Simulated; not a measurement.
# Ni2TiGa, LDA +U with spin-orbit coupling: a self-consistent calculation at fixed positions

Program: an electronic-structure code (development build), plane waves with its own PAW datasets. The cell is strained, with displaced atoms. It was generated, and needn't be a real material.

## Input

Lengths are in Å, energies in eV and positions fractional. Keys for the starting density, mixing and convergence are left out.

```yaml
crystal:
  lattice:
    - [-0.089114, 3.059614, 2.978647]
    - [2.866785, 0.066666, 2.822867]
    - [2.977306, 3.014355, -0.043855]
  atoms:
    - { symbol: Ni, position: [0.288676, 0.221297, 0.233549], spin: 2, spin_axis: [0.36836, -0.64946, 0.66522] }
    - { symbol: Ni, position: [0.767997, 0.758768, 0.722887], spin: 2, spin_axis: [0.06694, -0.55024, 0.83232] }
    - { symbol: Ti, position: [0.4862, 0.459439, 0.530904], spin: 1, spin_axis: [0.86526, -0.49587, 0.07369] }
    - { symbol: Ga, position: [0.04097, 0.957387, 0.999924] }
kpoints:
  mp_grid: { grid: [5, 6, 5], shift: [0.0, 0.5, 0.0] }
magnetization:
  noncollinear: true
  spin_orbit: true
scf:
  occupations: { method: gaussian, width: 0.0424 }
hamiltonian:
  pseudopotentials: { kind: paw_fr }
  xc: lda
  hubbard:
    projectors: all-electron-ortho-atomic
    sites:
      - { species: Ni, l: d, u_eff: 2.36 }
      - { species: Ti, l: d, u_eff: 2.91 }
basis:
  ecutwfc: 420
```

## Result

- Free energy: -17701.4614 eV per cell, -4425.3654 eV per atom (its zero depends on the PAW datasets)
- Energy extrapolated to zero smearing: -17701.4601 eV per cell
- Valence electrons: 61
- k-points at the start of the run: 150
- Spin: spinor wavefunctions
- Total spin moment of the cell: about (0.1, -0.1, 0.1) μB

Electrons near each atom are the smooth valence density's integral over a sphere (radii in Å: Ni 1.38, Ti 1.40, Ga 1.40). The spheres may overlap, only waves up to 11 Å⁻¹ are summed, and the values aren't ionic charges. The spin moments are the program's own, under a smooth weight round each atom that overlaps its neighbours', so an atom can show some of a neighbour's spin and they needn't add up to the total.

| Atom | Electrons | Spin moment (x, y, z), μB |
|---|---|---|
| Ni 1 | 17.97 | 0.02, -0.02, 0.01 |
| Ni 2 | 17.95 | 0.02, -0.02, 0.01 |
| Ti 3 | 11.07 | 0.07, -0.06, 0.04 |
| Ga 4 | 12.43 | 0.00, 0.00, 0.00 |

Eigenvalues of the Hubbard occupation matrices (spin and orbital together):

- Ni 1 3d: 0.88 0.88 0.88 0.89 0.89 0.89 0.90 0.91 0.91 0.92
- Ni 2 3d: 0.87 0.88 0.89 0.89 0.89 0.90 0.90 0.91 0.91 0.92
- Ti 3 3d: 0.16 0.17 0.18 0.19 0.30 0.32 0.33 0.37 0.37 0.41

Long-wave Fourier components of the smooth valence density, as the integral over the cell of the density times exp(-iG·r), in electrons:

| h k l | d, Å | Re | Im |
|---|---|---|---|
| 1 0 0 | 3.534 | -0.44 | -2.91 |
| 0 0 1 | 3.463 | 0.94 | 1.44 |
| 1 1 1 | 3.393 | 1.30 | -1.08 |
| 0 1 0 | 3.292 | 5.08 | 0.78 |
| 1 0 1 | 3.002 | -11.2 | -1.99 |
| 0 1 1 | 2.961 | -10.7 | -2.55 |
| 1 1 0 | 2.916 | -11.2 | 5.62 |
| 1 0 -1 | 2.152 | 33.2 | -7.31 |
| 2 1 1 | 2.133 | 33.8 | -4.01 |
| 1 1 2 | 2.118 | 34.0 | 3.31 |
| 1 -1 0 | 2.099 | 32.0 | -9.54 |
| 0 1 -1 | 2.053 | 32.3 | 2.40 |
| 1 2 1 | 2.011 | 31.8 | 5.51 |
| 2 0 1 | 1.830 | 4.46 | -3.76 |

This state isn't known to be the ground state.
